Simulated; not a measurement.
# O6NbLaBa2, r2SCAN: a self-consistent calculation at fixed positions

Program: an electronic-structure code (development build), plane waves with its own PAW datasets. The cell is strained, with displaced atoms. It was generated, and needn't be a real material.

## Input

Lengths are in Å, energies in eV and positions fractional. Keys for the starting density, mixing and convergence are left out.

```yaml
crystal:
  lattice:
    - [3.058816, 3.041103, 4.27196]
    - [3.053083, -3.032168, 4.269694]
    - [3.063932, 3.037951, -4.236192]
  atoms:
    - { symbol: O, position: [0.258341, 0.619812, 0.334549] }
    - { symbol: O, position: [0.710468, 0.404883, 0.712234] }
    - { symbol: Nb, position: [0.521837, 0.491058, 0.007389] }
    - { symbol: La, position: [0.996414, 0.51082, 0.483093] }
    - { symbol: Ba, position: [0.763782, 0.958125, 0.233067] }
    - { symbol: Ba, position: [0.253151, 0.015559, 0.74376] }
    - { symbol: O, position: [0.251038, 0.987266, 0.234954] }
    - { symbol: O, position: [0.216522, 0.530241, 0.766856] }
    - { symbol: O, position: [0.76603, 0.02405, 0.786073] }
    - { symbol: O, position: [0.780718, 0.43326, 0.180435] }
kpoints:
  mp_grid: { grid: [4, 4, 4], shift: [0.5, 0.0, 0.0] }
magnetization:
  spin_polarized: false
scf:
  occupations: { method: fermi_dirac }
  lower_state_search: "off"
hamiltonian:
  pseudopotentials: { kind: paw }
  xc: r2scan
basis:
  ecutwfc: 500
```

## Result

- Free energy: -26182.9077 eV per cell, -2618.2908 eV per atom (its zero depends on the PAW datasets)
- Energy extrapolated to zero smearing: -26182.9077 eV per cell
- Valence electrons: 80
- k-points at the start of the run: 32
- Spin: not polarised

Electrons near each atom are the smooth valence density's integral over a sphere (radii in Å: O 0.95, Nb 1.40, La 1.40, Ba 1.40). The spheres may overlap, only waves up to 11 Å⁻¹ are summed, and the values aren't ionic charges.

| Atom | Electrons |
|---|---|
| O 1 | 5.75 |
| O 2 | 5.81 |
| Nb 3 | 12.14 |
| La 4 | 8.59 |
| Ba 5 | 7.35 |
| Ba 6 | 7.38 |
| O 7 | 5.70 |
| O 8 | 5.69 |
| O 9 | 5.76 |
| O 10 | 5.82 |

Long-wave Fourier components of the smooth valence density, as the integral over the cell of the density times exp(-iG·r), in electrons:

| h k l | d, Å | Re | Im |
|---|---|---|---|
| 1 1 0 | 4.978 | 11.6 | -0.27 |
| 0 0 1 | 4.955 | 3.39 | -0.15 |
| 1 0 0 | 4.945 | -0.71 | 1.09 |
| 0 1 -1 | 4.941 | -6.58 | -2.42 |
| 1 0 1 | 4.314 | -13.1 | 4.64 |
| 0 1 0 | 4.306 | -12.2 | -0.01 |
| 1 1 -1 | 4.254 | 16.0 | -3.10 |
| 1 1 1 | 3.058 | 4.07 | -1.47 |
| 1 -1 1 | 3.037 | 8.42 | -0.72 |
| 2 1 0 | 3.035 | -12.4 | 4.83 |
| 1 2 -1 | 3.031 | -13.3 | -0.36 |
| 0 1 -2 | 3.023 | -8.73 | -0.20 |
| 1 0 -1 | 3.022 | -7.88 | 5.40 |
| 2 1 1 | 2.606 | -12.7 | 2.99 |

This state isn't known to be the ground state.
